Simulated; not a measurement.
# Si6Nb10, a composed functional: a self-consistent calculation at fixed positions

Program: an electronic-structure code (development build), plane waves with its own PAW datasets. The cell matches entry 1537677 of the Crystallography Open Database, at 0.999 times its volume per atom.

## Input

Lengths are in Å, energies in eV and positions fractional. Keys for the starting density, mixing and convergence are left out.

```yaml
crystal:
  lattice:
    - [-5.00682084, 5.00682084, 2.53489672]
    - [5.00682084, -5.00682084, 2.53489672]
    - [5.00682084, 5.00682084, -2.53489672]
  atoms:
    - { symbol: Si, position: [0.67, 0.17, 0.84] }
    - { symbol: Si, position: [0.17, 0.33, 0.5] }
    - { symbol: Si, position: [0.33, 0.83, 0.16] }
    - { symbol: Si, position: [0.83, 0.67, 0.5] }
    - { symbol: Nb, position: [0.223, 0.074, 0.297] }
    - { symbol: Nb, position: [0.074, 0.777, 0.851] }
    - { symbol: Nb, position: [0.777, 0.926, 0.703] }
    - { symbol: Nb, position: [0.926, 0.223, 0.149] }
    - { symbol: Nb, position: [0.277, 0.574, 0.851] }
    - { symbol: Nb, position: [0.426, 0.277, 0.703] }
    - { symbol: Nb, position: [0.723, 0.426, 0.149] }
    - { symbol: Nb, position: [0.574, 0.723, 0.297] }
    - { symbol: Si, position: [0.25, 0.25, 0.0] }
    - { symbol: Si, position: [0.75, 0.75, 0.0] }
    - { symbol: Nb, position: [0.75, 0.25, 0.5] }
    - { symbol: Nb, position: [0.25, 0.75, 0.5] }
kpoints:
  mp_grid: { grid: [4, 4, 3], shift: [0.0, 0.0, 0.0] }
magnetization:
  spin_polarized: false
scf:
  occupations: { method: fermi_dirac }
  lower_state_search: "off"
hamiltonian:
  pseudopotentials: { kind: paw }
  xc:
    exchange: { pbe: { weight: 1.0, kappa: 1.003, mu: 0.1816 } }
    correlation: pbe
basis:
  ecutwfc: 420
```

## Result

- Free energy: -49086.7204 eV per cell, -3067.9200 eV per atom (its zero depends on the PAW datasets)
- Energy extrapolated to zero smearing: -49086.5674 eV per cell
- Valence electrons: 154
- k-points at the start of the run: 17
- Spin: not polarised

Electrons near each atom are the smooth valence density's integral over a sphere (radii in Å: Si 1.40, Nb 1.40). The spheres may overlap, only waves up to 11 Å⁻¹ are summed, and the values aren't ionic charges.

| Atom | Electrons |
|---|---|
| Si 1 | 3.71 |
| Si 2 | 3.71 |
| Si 3 | 3.71 |
| Si 4 | 3.71 |
| Nb 5 | 11.48 |
| Nb 6 | 11.48 |
| Nb 7 | 11.48 |
| Nb 8 | 11.48 |
| Nb 9 | 11.48 |
| Nb 10 | 11.48 |
| Nb 11 | 11.48 |
| Nb 12 | 11.48 |
| Si 13 | 3.92 |
| Si 14 | 3.92 |
| Nb 15 | 11.66 |
| Nb 16 | 11.66 |

Long-wave Fourier components of the smooth valence density, as its integral over the cell times exp(-iG·r), in electrons:

| h k l | d, Å | Re | Im |
|---|---|---|---|
| 0 0 1 | 7.081 | -5.66 | 0.00 |
| 1 -1 0 | 7.081 | -5.66 | 0.00 |
| 1 -1 1 | 5.007 | 5.94 | 0.00 |
| 1 -1 -1 | 5.007 | 5.94 | 0.00 |
| 0 0 2 | 3.540 | -15.1 | 0.00 |
| 2 -2 0 | 3.540 | -15.1 | 0.00 |
| 1 -2 0 | 3.356 | 15.3 | 0.00 |
| 1 -2 1 | 3.356 | -15.3 | 0.00 |
| 2 -1 0 | 3.356 | -15.3 | 0.00 |
| 2 -1 -1 | 3.356 | 15.3 | 0.00 |
| 0 1 1 | 3.356 | -15.3 | 0.00 |
| 0 1 -2 | 3.356 | 15.3 | 0.00 |
| 1 0 1 | 3.356 | 15.3 | 0.00 |
| 1 0 -2 | 3.356 | -15.3 | 0.00 |

This state isn't known to be the ground state.
